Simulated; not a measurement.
# Rh2O4, LDA +U: a self-consistent calculation at fixed positions

Program: an electronic-structure code (development build), plane waves with its own PAW datasets. The cell is a known structure type with other elements put in, at an estimated volume. It was generated, and needn't be a real material.

## Input

Lengths are in Å, energies in eV and positions fractional. Keys for the starting density, mixing and convergence are left out.

```yaml
crystal:
  lattice:
    - [4.67702574, 0.0, 0.0]
    - [0.0, 4.67702574, 0.0]
    - [0.0, 0.0, 3.07445071]
  atoms:
    - { symbol: Rh, position: [0.0, 0.0, 0.0], spin: 5.0 }
    - { symbol: Rh, position: [0.5, 0.5, 0.5], spin: 5.0 }
    - { symbol: O, position: [0.304, 0.304, 0.0] }
    - { symbol: O, position: [0.696, 0.696, 0.0] }
    - { symbol: O, position: [0.804, 0.196, 0.5] }
    - { symbol: O, position: [0.196, 0.804, 0.5] }
kpoints:
  mp_grid: { grid: [4, 4, 6], shift: [0.0, 0.0, 0.5] }
magnetization:
  spin_polarized: true
scf:
  occupations: { method: fermi_dirac, width: 0.0388 }
hamiltonian:
  pseudopotentials: { kind: paw }
  xc: lda
  hubbard:
    projectors: all-electron-ortho-atomic
    sites: [{ species: Rh, l: d, u_eff: 3.62 }]
basis:
  ecutwfc: 420
```

## Result

- Free energy: -14767.7181 eV per cell, -2461.2863 eV per atom (its zero depends on the PAW datasets)
- Energy extrapolated to zero smearing: -14767.7088 eV per cell
- Valence electrons: 58
- k-points at the start of the run: 18
- Spin: collinear
- Total spin moment of the cell: about 0.8 μB

Electrons near each atom are the smooth valence density's integral over a sphere (radii in Å: Rh 1.40, O 0.95). The spheres may overlap, only waves up to 11 Å⁻¹ are summed, and the values aren't ionic charges. The spin moments are the program's own, from other spheres that don't overlap.

| Atom | Electrons | Spin moment, μB |
|---|---|---|
| Rh 1 | 16.68 | 0.15 |
| Rh 2 | 16.68 | 0.15 |
| O 3 | 5.59 | 0.11 |
| O 4 | 5.59 | 0.11 |
| O 5 | 5.59 | 0.11 |
| O 6 | 5.59 | 0.11 |

Long-wave Fourier components of the smooth valence density, as its integral over the cell times exp(-iG·r), in electrons:

| h k l | d, Å | Re | Im |
|---|---|---|---|
| 1 1 0 | 3.307 | 24.5 | 0.00 |
| 1 -1 0 | 3.307 | 24.5 | 0.00 |
| 0 1 1 | 2.569 | 13.0 | 0.00 |
| 0 1 -1 | 2.569 | 13.0 | 0.00 |
| 1 0 1 | 2.569 | 13.0 | 0.00 |
| 1 0 -1 | 2.569 | 13.0 | 0.00 |
| 0 2 0 | 2.338 | 5.46 | 0.00 |
| 2 0 0 | 2.338 | 5.46 | 0.00 |
| 1 1 1 | 2.252 | -12.1 | 0.00 |
| 1 1 -1 | 2.252 | -12.1 | 0.00 |
| 1 -1 1 | 2.252 | 12.1 | 0.00 |
| 1 -1 -1 | 2.252 | 12.1 | 0.00 |
| 1 2 0 | 2.092 | 7.43 | 0.00 |
| 1 -2 0 | 2.092 | -7.43 | 0.00 |

This state isn't known to be the ground state.
